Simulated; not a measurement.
# PdO3Li2, PBE: a self-consistent calculation at fixed positions

Program: an electronic-structure code (development build), plane waves with its own PAW datasets. The cell is a known structure type with other elements put in, then strained and with its atoms displaced. It was generated, and needn't be a real material.

## Input

Lengths are in Å, energies in eV and positions fractional. Keys for the starting density, mixing and convergence are left out.

```yaml
crystal:
  lattice:
    - [2.085391, 2.047835, -0.014471]
    - [2.040453, -2.000178, 0.027712]
    - [1.281071, 0.114476, -9.518854]
  atoms:
    - { symbol: Pd, position: [0.670598, 0.714557, 0.489625] }
    - { symbol: O, position: [0.201159, 0.141226, 0.503297] }
    - { symbol: O, position: [0.836518, 0.827187, 0.326794] }
    - { symbol: Li, position: [0.312523, 0.33833, 0.263331] }
    - { symbol: Li, position: [0.16593, 0.146317, 0.715666] }
    - { symbol: O, position: [0.698551, 0.73754, 0.652928] }
kpoints:
  mp_grid: { grid: [6, 6, 2], shift: [0.5, 0.0, 0.5] }
magnetization:
  spin_polarized: false
scf:
  occupations: { method: fermi_dirac }
  lower_state_search: "off"
hamiltonian:
  pseudopotentials: { kind: paw }
  xc: pbe
basis:
  ecutwfc: 420
```

## Result

- Free energy: -9076.3611 eV per cell, -1512.7268 eV per atom (its zero depends on the PAW datasets)
- Energy extrapolated to zero smearing: -9076.2820 eV per cell
- Valence electrons: 42
- k-points at the start of the run: 36
- Spin: not polarised

Electrons near each atom are the smooth valence density's integral over a sphere (radii in Å: Pd 1.40, O 0.95, Li 1.40). The spheres may overlap, only waves up to 11 Å⁻¹ are summed, and the values aren't ionic charges.

| Atom | Electrons |
|---|---|
| Pd 1 | 20.19 |
| O 2 | 5.84 |
| O 3 | 6.01 |
| Li 4 | 3.09 |
| Li 5 | 3.32 |
| O 6 | 6.04 |

Long-wave Fourier components of the smooth valence density, as its integral over the cell times exp(-iG·r), in electrons:

| h k l | d, Å | Re | Im |
|---|---|---|---|
| 0 0 1 | 9.521 | -29.8 | -1.43 |
| 0 0 2 | 4.761 | 10.5 | 0.45 |
| 0 0 3 | 3.174 | -5.26 | 0.10 |
| 1 0 0 | 2.905 | -2.90 | 10.3 |
| 1 0 1 | 2.866 | 4.07 | -10.3 |
| 0 1 0 | 2.849 | 2.13 | 12.5 |
| 0 1 1 | 2.788 | -0.69 | -10.7 |
| 1 0 -1 | 2.699 | 2.92 | -7.43 |
| 0 1 -1 | 2.674 | -1.61 | -10.6 |
| 1 0 2 | 2.607 | -5.42 | 6.27 |
| 0 1 2 | 2.530 | -1.60 | 6.48 |
| 0 0 4 | 2.380 | 11.2 | 1.77 |
| 1 0 -2 | 2.370 | -3.27 | 2.64 |
| 0 1 -2 | 2.367 | 0.16 | 4.66 |

This state isn't known to be the ground state.
